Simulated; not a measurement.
# O3LaV, HSE06: a self-consistent calculation at fixed positions

Program: an electronic-structure code (development build), plane waves with its own PAW datasets. The cell matches entry 4124856 of the Crystallography Open Database, at 0.973 times its volume per atom.

## Input

Lengths are in Å, energies in eV and positions fractional. Keys for the starting density, mixing and convergence are left out.

```yaml
crystal:
  lattice:
    - [3.875062, 0.0, 0.0]
    - [0.0, 3.875062, 0.0]
    - [0.0, 0.0, 3.875062]
  atoms:
    - { symbol: O, position: [0.5, 0.5, 0.0], spin: 0.0 }
    - { symbol: O, position: [0.0, 0.5, 0.5], spin: 0.0 }
    - { symbol: O, position: [0.5, 0.0, 0.5], spin: 0.0 }
    - { symbol: La, position: [0.0, 0.0, 0.0], spin: 0.0 }
    - { symbol: V, position: [0.5, 0.5, 0.5], spin: 2.0 }
kpoints:
  mp_grid: { grid: [5, 5, 5], shift: [0, 0, 0] }
magnetization:
  spin_polarized: true
scf:
  occupations: { method: fermi_dirac }
hamiltonian:
  pseudopotentials: { kind: paw }
  xc: hse06
basis:
  ecutwfc: 420
```

## Result

- Free energy: -10875.1790 eV per cell, -2175.0358 eV per atom (its zero depends on the PAW datasets)
- Energy extrapolated to zero smearing: -10875.1780 eV per cell
- Valence electrons: 42
- k-points at the start of the run: 10
- Spin: collinear
- Total spin moment of the cell: about 2.0 μB

Electrons near each atom are the smooth valence density's integral over a sphere (radii in Å: O 0.95, La 1.40, V 1.40). The spheres may overlap, only waves up to 11 Å⁻¹ are summed, and the values aren't ionic charges. The spin moments are the program's own, from other spheres that don't overlap.

| Atom | Electrons | Spin moment, μB |
|---|---|---|
| O 1 | 5.81 | 0.02 |
| O 2 | 5.81 | 0.02 |
| O 3 | 5.81 | 0.02 |
| La 4 | 8.04 | 0.02 |
| V 5 | 13.48 | 1.45 |

Long-wave Fourier components of the smooth valence density, as the integral over the cell of the density times exp(-iG·r), in electrons:

| h k l | d, Å | Re | Im |
|---|---|---|---|
| 0 0 1 | 3.875 | -9.13 | 0.00 |
| 0 1 0 | 3.875 | -9.13 | 0.00 |
| 1 0 0 | 3.875 | -9.13 | 0.00 |
| 0 1 1 | 2.740 | 6.88 | 0.00 |
| 0 1 -1 | 2.740 | 6.76 | 0.00 |
| 1 0 1 | 2.740 | 6.76 | 0.00 |
| 1 0 -1 | 2.740 | 6.88 | 0.00 |
| 1 1 0 | 2.740 | 6.76 | 0.00 |
| 1 -1 0 | 2.740 | 6.88 | 0.00 |
| 1 1 1 | 2.237 | 6.23 | 0.00 |
| 1 1 -1 | 2.237 | 6.23 | 0.00 |
| 1 -1 1 | 2.237 | 6.23 | 0.00 |
| 1 -1 -1 | 2.237 | 6.14 | 0.00 |
| 0 0 2 | 1.938 | 15.5 | 0.00 |

This state isn't known to be the ground state. A hybrid can settle in a wrong state on a partly filled d or f shell, so these values are doubtful.
